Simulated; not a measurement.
# P2Li2S8Zn2, r2SCAN: a self-consistent calculation at fixed positions

Program: an electronic-structure code (development build), plane waves with its own PAW datasets. The cell is a slab in vacuum. It was generated, and needn't be a real material.

## Input

Lengths are in Å, energies in eV and positions fractional. Keys for the starting density, mixing and convergence are left out.

```yaml
crystal:
  lattice:
    - [5.789087, 0.0, 0.0]
    - [2.618526, -4.941766, 0.0]
    - [0.0, 0.0, 22.172969]
  atoms:
    - { symbol: P, position: [0.034587, 0.106257, 0.106238] }
    - { symbol: P, position: [0.601386, 0.809106, 0.315112] }
    - { symbol: Li, position: [0.390014, 0.41736, 0.048137] }
    - { symbol: Li, position: [0.950282, 0.138507, 0.262471] }
    - { symbol: S, position: [0.067807, 0.875003, 0.036] }
    - { symbol: S, position: [0.658058, 0.561762, 0.240889] }
    - { symbol: S, position: [0.990946, 0.900761, 0.174092] }
    - { symbol: S, position: [0.575382, 0.600009, 0.382604] }
    - { symbol: S, position: [0.331759, 0.170145, 0.127467] }
    - { symbol: S, position: [0.917777, 0.877779, 0.341648] }
    - { symbol: S, position: [0.741413, 0.46234, 0.085241] }
    - { symbol: S, position: [0.319608, 0.17789, 0.294585] }
    - { symbol: Zn, position: [0.66317, 0.806358, 0.152881] }
    - { symbol: Zn, position: [0.232394, 0.487852, 0.367732] }
kpoints:
  mp_grid: { grid: [4, 4, 1], shift: [0.0, 0.5, 0.0] }
magnetization:
  spin_polarized: false
scf:
  occupations: { method: gaussian, width: 0.117 }
  lower_state_search: "off"
hamiltonian:
  pseudopotentials: { kind: paw }
  xc: r2scan
basis:
  ecutwfc: 500
```

## Result

- Free energy: -15834.7729 eV per cell, -1131.0552 eV per atom (its zero depends on the PAW datasets)
- Energy extrapolated to zero smearing: -15834.7729 eV per cell
- Valence electrons: 88
- k-points at the start of the run: 8
- Spin: not polarised

Electrons near each atom are the smooth valence density's integral over a sphere (radii in Å: P 1.39, Li 1.40, S 1.32, Zn 1.40). The spheres may overlap, only waves up to 11 Å⁻¹ are summed, and the values aren't ionic charges.

| Atom | Electrons |
|---|---|
| P 1 | 6.06 |
| P 2 | 5.69 |
| Li 3 | 2.82 |
| Li 4 | 3.21 |
| S 5 | 5.55 |
| S 6 | 5.49 |
| S 7 | 5.67 |
| S 8 | 5.59 |
| S 9 | 5.73 |
| S 10 | 5.52 |
| S 11 | 5.63 |
| S 12 | 5.58 |
| Zn 13 | 11.72 |
| Zn 14 | 11.40 |

Long-wave Fourier components of the smooth valence density, as its integral over the cell times exp(-iG·r), in electrons:

| h k l | d, Å | Re | Im |
|---|---|---|---|
| 0 0 1 | 22.173 | 12.2 | -64.2 |
| 0 0 2 | 11.086 | -15.4 | -6.28 |
| 0 0 3 | 7.391 | 8.65 | -19.1 |
| 0 0 4 | 5.543 | -25.7 | -12.1 |
| 1 0 0 | 5.115 | -1.30 | 2.21 |
| 1 0 1 | 4.984 | 7.23 | 9.74 |
| 1 0 -1 | 4.984 | -0.13 | 4.30 |
| 0 1 0 | 4.942 | -1.20 | 11.3 |
| 1 1 0 | 4.872 | -5.42 | 0.62 |
| 0 1 1 | 4.823 | 19.5 | 0.46 |
| 0 1 -1 | 4.823 | 2.41 | 0.76 |
| 1 1 1 | 4.759 | 0.93 | 0.67 |
| 1 1 -1 | 4.759 | 2.17 | -15.3 |
| 1 0 2 | 4.645 | 16.5 | -7.07 |

This state isn't known to be the ground state.
